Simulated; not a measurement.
# CaSbB2F6, r2SCAN with spin-orbit coupling: a self-consistent calculation at fixed positions

Program: an electronic-structure code (development build), plane waves with its own PAW datasets. The cell is a known structure type with other elements put in, at an estimated volume. It was generated, and needn't be a real material.

## Input

Lengths are in Å, energies in eV and positions fractional. Keys for the starting density, mixing and convergence are left out.

```yaml
crystal:
  lattice:
    - [2.57065, 4.452495, 0.0]
    - [-2.57065, 4.452495, 0.0]
    - [-2.57065, 1.484161, 5.672575]
  atoms:
    - { symbol: Ca, position: [0.0, 0.0, 0.0] }
    - { symbol: Sb, position: [0.5, 0.0, 0.5] }
    - { symbol: B, position: [0.2395, 0.521, 0.7185] }
    - { symbol: B, position: [0.7605, 0.479, 0.2815] }
    - { symbol: F, position: [0.508, 0.219, 0.7251] }
    - { symbol: F, position: [0.273, 0.7829, 0.7251] }
    - { symbol: F, position: [0.9441, 0.5479, 0.7251] }
    - { symbol: F, position: [0.492, 0.781, 0.2749] }
    - { symbol: F, position: [0.727, 0.2171, 0.2749] }
    - { symbol: F, position: [0.0559, 0.4521, 0.2749] }
kpoints:
  mp_grid: { grid: [4, 5, 3], shift: [0.0, 0.0, 0.5] }
magnetization:
  noncollinear: true
  spin_orbit: true
scf:
  occupations: { method: fermi_dirac, width: 0.038 }
hamiltonian:
  pseudopotentials: { kind: paw_fr }
  xc: r2scan
basis:
  ecutwfc: 500
```

## Result

- Free energy: -13472.3476 eV per cell, -1347.2348 eV per atom (its zero depends on the PAW datasets)
- Energy extrapolated to zero smearing: -13472.3291 eV per cell
- Valence electrons: 73
- k-points at the start of the run: 31
- Spin: spinor wavefunctions, with every site's spin moment under 0.01 μB

Electrons near each atom are the smooth valence density's integral over a sphere (radii in Å: Ca 1.40, Sb 1.40, B 1.15, F 0.96). The spheres may overlap, only waves up to 11 Å⁻¹ are summed, and the values aren't ionic charges.

| Atom | Electrons |
|---|---|
| Ca 1 | 8.35 |
| Sb 2 | 13.25 |
| B 3 | 4.37 |
| B 4 | 4.37 |
| F 5 | 6.85 |
| F 6 | 6.85 |
| F 7 | 6.85 |
| F 8 | 6.85 |
| F 9 | 6.85 |
| F 10 | 6.85 |

Long-wave Fourier components of the smooth valence density, as its integral over the cell times exp(-iG·r), in electrons:

| h k l | d, Å | Re | Im |
|---|---|---|---|
| 0 0 1 | 5.673 | -11.4 | 0.00 |
| 0 1 1 | 4.308 | -6.35 | 0.00 |
| 1 0 0 | 4.308 | -6.35 | 0.00 |
| 1 1 0 | 4.308 | -6.35 | 0.00 |
| 0 1 0 | 3.945 | 7.20 | 0.00 |
| 1 0 -1 | 3.945 | 7.21 | 0.00 |
| 1 1 1 | 3.945 | 7.20 | 0.00 |
| 0 1 2 | 3.076 | 23.6 | 0.00 |
| 1 0 1 | 3.076 | 23.6 | 0.00 |
| 1 1 -1 | 3.076 | 23.6 | 0.00 |
| 0 0 2 | 2.836 | -17.5 | 0.00 |
| 0 1 -1 | 2.704 | 1.32 | 0.00 |
| 1 0 -2 | 2.704 | 1.31 | 0.00 |
| 1 1 2 | 2.704 | 1.31 | 0.00 |

A later search on this cell and these settings reached a state 86 meV per atom lower, so the state above isn't the ground state.
